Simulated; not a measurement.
# PrB5, a composed functional: a self-consistent calculation at fixed positions

Program: an electronic-structure code (development build), plane waves with its own PAW datasets. The cell is a crystal's, with a point defect. It was generated, and needn't be a real material.

## Input

Lengths are in Å, energies in eV and positions fractional. Keys for the starting density, mixing and convergence are left out.

```yaml
crystal:
  lattice:
    - [3.988041, -0.014644, 0.013393]
    - [-0.014644, 4.102984, -0.060966]
    - [0.013393, -0.060966, 4.096109]
  atoms:
    - { symbol: Pr, position: [0.993113, 0.009071, 0.987146] }
    - { symbol: B, position: [0.523137, 0.511129, 0.214013] }
    - { symbol: B, position: [0.507962, 0.501773, 0.786375] }
    - { symbol: B, position: [0.181218, 0.498954, 0.489034] }
    - { symbol: B, position: [0.493325, 0.214204, 0.501051] }
    - { symbol: B, position: [0.50414, 0.794504, 0.518326] }
kpoints:
  mp_grid: { grid: [5, 5, 5], shift: [0.5, 0.0, 0.5] }
magnetization:
  spin_polarized: false
scf:
  occupations: { method: fermi_dirac }
  lower_state_search: standard
hamiltonian:
  pseudopotentials: { kind: paw }
  xc: { exchange: r2scan, correlation: pbe }
basis:
  ecutwfc: 500
```

## Result

- Free energy: -7730.5278 eV per cell, -1288.4213 eV per atom (its zero depends on the PAW datasets)
- Energy extrapolated to zero smearing: -7730.3999 eV per cell
- Valence electrons: 28
- k-points at the start of the run: 63
- Spin: not polarised

Electrons near each atom are the smooth valence density's integral over a sphere (radii in Å: Pr 1.40, B 1.15). The spheres may overlap, only waves up to 11 Å⁻¹ are summed, and the values aren't ionic charges.

| Atom | Electrons |
|---|---|
| Pr 1 | 10.32 |
| B 2 | 3.38 |
| B 3 | 3.49 |
| B 4 | 3.16 |
| B 5 | 3.52 |
| B 6 | 3.51 |

Long-wave Fourier components of the smooth valence density, as its integral over the cell times exp(-iG·r), in electrons:

| h k l | d, Å | Re | Im |
|---|---|---|---|
| 0 1 0 | 4.101 | 2.90 | -0.33 |
| 0 0 1 | 4.095 | 2.76 | 0.76 |
| 1 0 0 | 3.988 | 0.60 | -1.03 |
| 0 1 -1 | 2.942 | 5.32 | -0.81 |
| 1 -1 0 | 2.869 | 6.70 | 1.54 |
| 1 0 1 | 2.866 | 6.71 | 1.68 |
| 0 1 1 | 2.856 | 4.98 | 0.32 |
| 1 1 0 | 2.849 | 6.40 | 0.73 |
| 1 0 -1 | 2.848 | 6.60 | 1.31 |
| 1 -1 1 | 2.378 | 4.75 | -0.07 |
| 1 1 -1 | 2.356 | 4.86 | -1.15 |
| 1 -1 -1 | 2.322 | 4.63 | -0.63 |
| 1 1 1 | 2.321 | 4.73 | -0.48 |
| 0 2 0 | 2.051 | 2.96 | -0.31 |

This state isn't known to be the ground state.
